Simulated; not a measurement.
# Mn4C2, B3LYP5: a self-consistent calculation at fixed positions

Program: an electronic-structure code (development build), plane waves with its own PAW datasets. The cell is a known structure type with other elements put in, at an estimated volume. It was generated, and needn't be a real material.

## Input

Lengths are in Å, energies in eV and positions fractional. Keys for the starting density, mixing and convergence are left out.

```yaml
crystal:
  lattice:
    - [4.915296, 0.0, 0.0]
    - [0.0, 4.445834, 0.0]
    - [0.0, 0.0, 2.951051]
  atoms:
    - { symbol: Mn, position: [0.65875, 0.25295, 0.0] }
    - { symbol: Mn, position: [0.34125, 0.74705, 0.0] }
    - { symbol: Mn, position: [0.15875, 0.24705, 0.5] }
    - { symbol: Mn, position: [0.84125, 0.75295, 0.5] }
    - { symbol: C, position: [0.0, 0.0, 0.0] }
    - { symbol: C, position: [0.5, 0.5, 0.5] }
kpoints:
  mp_grid: { grid: [2, 3, 4], shift: [0, 0, 0] }
magnetization:
  spin_polarized: false
scf:
  occupations: { method: fermi_dirac }
hamiltonian:
  pseudopotentials: { kind: paw }
  xc: b3lyp5
basis:
  ecutwfc: 420
```

## Result

The hybrid ran on the mesh above. Its free energy and density were then corrected to a 4×4×6 mesh, by adding the change that a BLYP run showed between the two meshes.

- Free energy: -16102.3382 eV per cell, -2683.7230 eV per atom (its zero depends on the PAW datasets)
- Valence electrons: 68
- k-points at the start of the run: 12
- Spin: not polarised

Electrons near each atom are the smooth valence density's integral over a sphere (radii in Å: Mn 1.40, C 1.06). The spheres may overlap, only waves up to 11 Å⁻¹ are summed, and the values aren't ionic charges.

| Atom | Electrons |
|---|---|
| Mn 1 | 15.00 |
| Mn 2 | 15.00 |
| Mn 3 | 15.00 |
| Mn 4 | 15.00 |
| C 5 | 4.05 |
| C 6 | 4.05 |

Long-wave Fourier components of the smooth valence density, as its integral over the cell times exp(-iG·r), in electrons:

| h k l | d, Å | Re | Im |
|---|---|---|---|
| 1 1 0 | 3.297 | 5.54 | 0.00 |
| 1 -1 0 | 3.297 | 5.54 | 0.00 |
| 1 0 1 | 2.530 | -16.2 | 0.00 |
| 1 0 -1 | 2.530 | -16.2 | 0.00 |
| 0 1 1 | 2.459 | 2.93 | 0.00 |
| 0 1 -1 | 2.459 | 2.93 | 0.00 |
| 2 0 0 | 2.458 | -11.1 | 0.00 |
| 0 2 0 | 2.223 | -29.9 | 0.00 |
| 1 1 1 | 2.199 | 27.5 | 0.00 |
| 1 1 -1 | 2.199 | 27.5 | 0.00 |
| 1 -1 1 | 2.199 | -27.5 | 0.00 |
| 1 -1 -1 | 2.199 | -27.5 | 0.00 |
| 2 1 0 | 2.151 | -29.1 | 0.00 |
| 2 -1 0 | 2.151 | 29.1 | 0.00 |

This state isn't known to be the ground state.
